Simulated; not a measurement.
# S5In2Zn2, PBE: a self-consistent calculation at fixed positions

Program: an electronic-structure code (development build), plane waves with its own PAW datasets. The cell is disordered. It was generated, and needn't be a real material.

## Input

Lengths are in Å, energies in eV and positions fractional. Keys for the starting density, mixing and convergence are left out.

```yaml
crystal:
  lattice:
    - [5.254677, -0.609343, -0.079789]
    - [-1.300132, 6.078467, -1.07891]
    - [-1.563992, 0.798163, 6.753443]
  atoms:
    - { symbol: S, position: [0.050696, 0.445024, 0.867558] }
    - { symbol: S, position: [0.753574, 0.665496, 0.970118] }
    - { symbol: S, position: [0.192226, 0.949812, 0.234565] }
    - { symbol: S, position: [0.42637, 0.880767, 0.77644] }
    - { symbol: S, position: [0.574395, 0.243297, 0.086138] }
    - { symbol: In, position: [0.499768, 0.620368, 0.292261] }
    - { symbol: In, position: [0.755848, 0.111242, 0.511377] }
    - { symbol: Zn, position: [0.390032, 0.313764, 0.679748] }
    - { symbol: Zn, position: [0.05063, 0.585212, 0.467518] }
kpoints:
  mp_grid: { grid: [4, 3, 3], shift: [0.0, 0.0, 0.5] }
magnetization:
  spin_polarized: false
scf:
  occupations: { method: fermi_dirac }
  lower_state_search: "off"
hamiltonian:
  pseudopotentials: { kind: paw }
  xc: pbe
basis:
  ecutwfc: 420
```

## Result

- Free energy: -22340.5576 eV per cell, -2482.2842 eV per atom (its zero depends on the PAW datasets)
- Energy extrapolated to zero smearing: -22340.4511 eV per cell
- Valence electrons: 80
- k-points at the start of the run: 19
- Spin: not polarised

Electrons near each atom are the smooth valence density's integral over a sphere (radii in Å: S 1.32, In 1.40, Zn 1.40). The spheres may overlap, only waves up to 11 Å⁻¹ are summed, and the values aren't ionic charges.

| Atom | Electrons |
|---|---|
| S 1 | 5.01 |
| S 2 | 4.97 |
| S 3 | 4.99 |
| S 4 | 4.99 |
| S 5 | 4.96 |
| In 6 | 11.28 |
| In 7 | 11.27 |
| Zn 8 | 10.86 |
| Zn 9 | 10.92 |

Long-wave Fourier components of the smooth valence density, as its integral over the cell times exp(-iG·r), in electrons:

| h k l | d, Å | Re | Im |
|---|---|---|---|
| 0 0 1 | 6.725 | -15.6 | -0.40 |
| 0 1 0 | 5.965 | -11.5 | -1.47 |
| 1 0 0 | 4.843 | -9.88 | -0.71 |
| 0 1 -1 | 4.689 | -12.4 | 1.67 |
| 1 -1 0 | 4.555 | -5.43 | 1.68 |
| 1 0 -1 | 4.546 | -8.16 | -0.34 |
| 0 1 1 | 4.265 | 13.7 | 4.28 |
| 1 -1 -1 | 4.128 | 7.20 | -6.67 |
| 1 0 1 | 3.511 | -0.79 | -0.11 |
| 1 -1 1 | 3.494 | 9.72 | -8.42 |
| 0 0 2 | 3.362 | 1.61 | 1.59 |
| 1 1 0 | 3.274 | -0.35 | 11.5 |
| 1 1 -1 | 3.256 | 6.37 | -1.78 |
| 1 0 -2 | 3.189 | 20.0 | 7.47 |

This state isn't known to be the ground state.
